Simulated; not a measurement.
# LuH6, PBE: a self-consistent calculation at fixed positions

Program: an electronic-structure code (development build), plane waves with its own PAW datasets. The system is an isolated atom, molecule or cluster in a periodic box.

## Input

Lengths are in Å, energies in eV and positions fractional. Keys for the starting density, mixing and convergence are left out.

```yaml
crystal:
  lattice:
    - [14.622815, 0.0, 0.0]
    - [0.0, 13.73976, 0.0]
    - [0.0, 0.0, 13.759051]
  atoms:
    - { symbol: Lu, position: [0.497094278, 0.49945823, 0.500056205] }
    - { symbol: H, position: [0.50030725, 0.379785355, 0.406875789] }
    - { symbol: H, position: [0.522850121, 0.409665755, 0.620747119] }
    - { symbol: H, position: [0.495745871, 0.620214645, 0.596672894] }
    - { symbol: H, position: [0.479386529, 0.58898594, 0.379252881] }
    - { symbol: H, position: [0.356850551, 0.483140257, 0.5188605] }
    - { symbol: H, position: [0.643149449, 0.517837342, 0.486826614] }
kpoints:
  mp_grid: { grid: [1, 1, 1], shift: [0.0, 0.0, 0.0] }
magnetization:
  spin_polarized: false
scf:
  occupations: { method: fermi_dirac, width: 0.0514 }
  lower_state_search: "off"
hamiltonian:
  pseudopotentials: { kind: paw }
  xc: pbe
basis:
  ecutwfc: 420
```

## Result

- Free energy: -14818.4610 eV per cell, -2116.9230 eV per atom (its zero depends on the PAW datasets)
- Energy extrapolated to zero smearing: -14818.3594 eV per cell
- Valence electrons: 31
- k-points at the start of the run: 1
- Spin: not polarised

Electrons near each atom are the smooth valence density's integral over a sphere (radii in Å: Lu 1.40, H 0.66). The spheres may overlap, only waves up to 11 Å⁻¹ are summed, and the values aren't ionic charges.

| Atom | Electrons |
|---|---|
| Lu 1 | 22.84 |
| H 2 | 0.56 |
| H 3 | 0.55 |
| H 4 | 0.55 |
| H 5 | 0.56 |
| H 6 | 0.56 |
| H 7 | 0.54 |

Long-wave Fourier components of the smooth valence density, as its integral over the cell times exp(-iG·r), in electrons:

| h k l | d, Å | Re | Im |
|---|---|---|---|
| 1 0 0 | 14.623 | -29.5 | -0.46 |
| 0 0 1 | 13.759 | -29.3 | 0.06 |
| 0 1 0 | 13.740 | -29.4 | -0.09 |
| 1 0 1 | 10.021 | 27.9 | 0.40 |
| 1 0 -1 | 10.021 | 28.0 | 0.49 |
| 1 1 0 | 10.013 | 28.0 | 0.53 |
| 1 -1 0 | 10.013 | 28.0 | 0.36 |
| 0 1 1 | 9.722 | 28.0 | 0.04 |
| 0 1 -1 | 9.722 | 28.0 | 0.14 |
| 1 1 1 | 8.096 | -26.6 | -0.47 |
| 1 1 -1 | 8.096 | -26.7 | -0.57 |
| 1 -1 1 | 8.096 | -26.8 | -0.32 |
| 1 -1 -1 | 8.096 | -26.7 | -0.37 |
| 2 0 0 | 7.311 | 26.1 | 0.86 |

This state isn't known to be the ground state.
